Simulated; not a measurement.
# Zr2Os4, HSE06: a self-consistent calculation at fixed positions

Program: an electronic-structure code (development build), plane waves with its own PAW datasets. The cell is a known structure type with other elements put in, at an estimated volume. It was generated, and needn't be a real material.

## Input

Lengths are in Å, energies in eV and positions fractional. Keys for the starting density, mixing and convergence are left out.

```yaml
crystal:
  lattice:
    - [0.0, 3.704043, 3.704043]
    - [3.704043, 0.0, 3.704043]
    - [3.704043, 3.704043, 0.0]
  atoms:
    - { symbol: Zr, position: [0.0, 0.0, 0.0] }
    - { symbol: Zr, position: [0.25, 0.25, 0.25] }
    - { symbol: Os, position: [0.625, 0.625, 0.625] }
    - { symbol: Os, position: [0.125, 0.625, 0.625] }
    - { symbol: Os, position: [0.625, 0.625, 0.125] }
    - { symbol: Os, position: [0.625, 0.125, 0.625] }
kpoints:
  mp_grid: { grid: [3, 3, 3], shift: [0, 0, 0] }
magnetization:
  spin_polarized: false
scf:
  occupations: { method: fermi_dirac }
hamiltonian:
  pseudopotentials: { kind: paw }
  xc: hse06
basis:
  ecutwfc: 420
```

## Result

The hybrid ran on the mesh above. Its free energy and density were then corrected to a 4×4×4 mesh, by adding the change that a PBE run showed between the two meshes.

- Free energy: -53917.5436 eV per cell, -8986.2573 eV per atom (its zero depends on the PAW datasets)
- Valence electrons: 88
- k-points at the start of the run: 4
- Spin: not polarised

Electrons near each atom are the smooth valence density's integral over a sphere (radii in Å: Zr 1.40, Os 1.40). The spheres may overlap, only waves up to 11 Å⁻¹ are summed, and the values aren't ionic charges.

| Atom | Electrons |
|---|---|
| Zr 1 | 9.95 |
| Zr 2 | 9.95 |
| Os 3 | 15.13 |
| Os 4 | 15.13 |
| Os 5 | 15.13 |
| Os 6 | 15.13 |

Long-wave Fourier components of the smooth valence density, as the integral over the cell of the density times exp(-iG·r), in electrons:

| h k l | d, Å | Re | Im |
|---|---|---|---|
| 0 0 1 | 4.277 | -8.74 | 8.74 |
| 0 1 0 | 4.277 | -8.74 | 8.74 |
| 1 0 0 | 4.277 | -8.74 | 8.74 |
| 1 1 1 | 4.277 | -8.74 | -8.74 |
| 0 1 -1 | 2.619 | 9.70 | 0.00 |
| 1 0 -1 | 2.619 | 9.70 | 0.00 |
| 1 1 2 | 2.619 | 9.70 | 0.00 |
| 1 2 1 | 2.619 | 9.70 | 0.00 |
| 1 -1 0 | 2.619 | 9.70 | 0.00 |
| 2 1 1 | 2.619 | 9.70 | 0.00 |
| 0 1 2 | 2.234 | 12.5 | 12.5 |
| 0 2 1 | 2.234 | 12.5 | 12.5 |
| 1 0 2 | 2.234 | 12.5 | 12.5 |
| 1 2 2 | 2.234 | 12.5 | -12.5 |

This state isn't known to be the ground state.
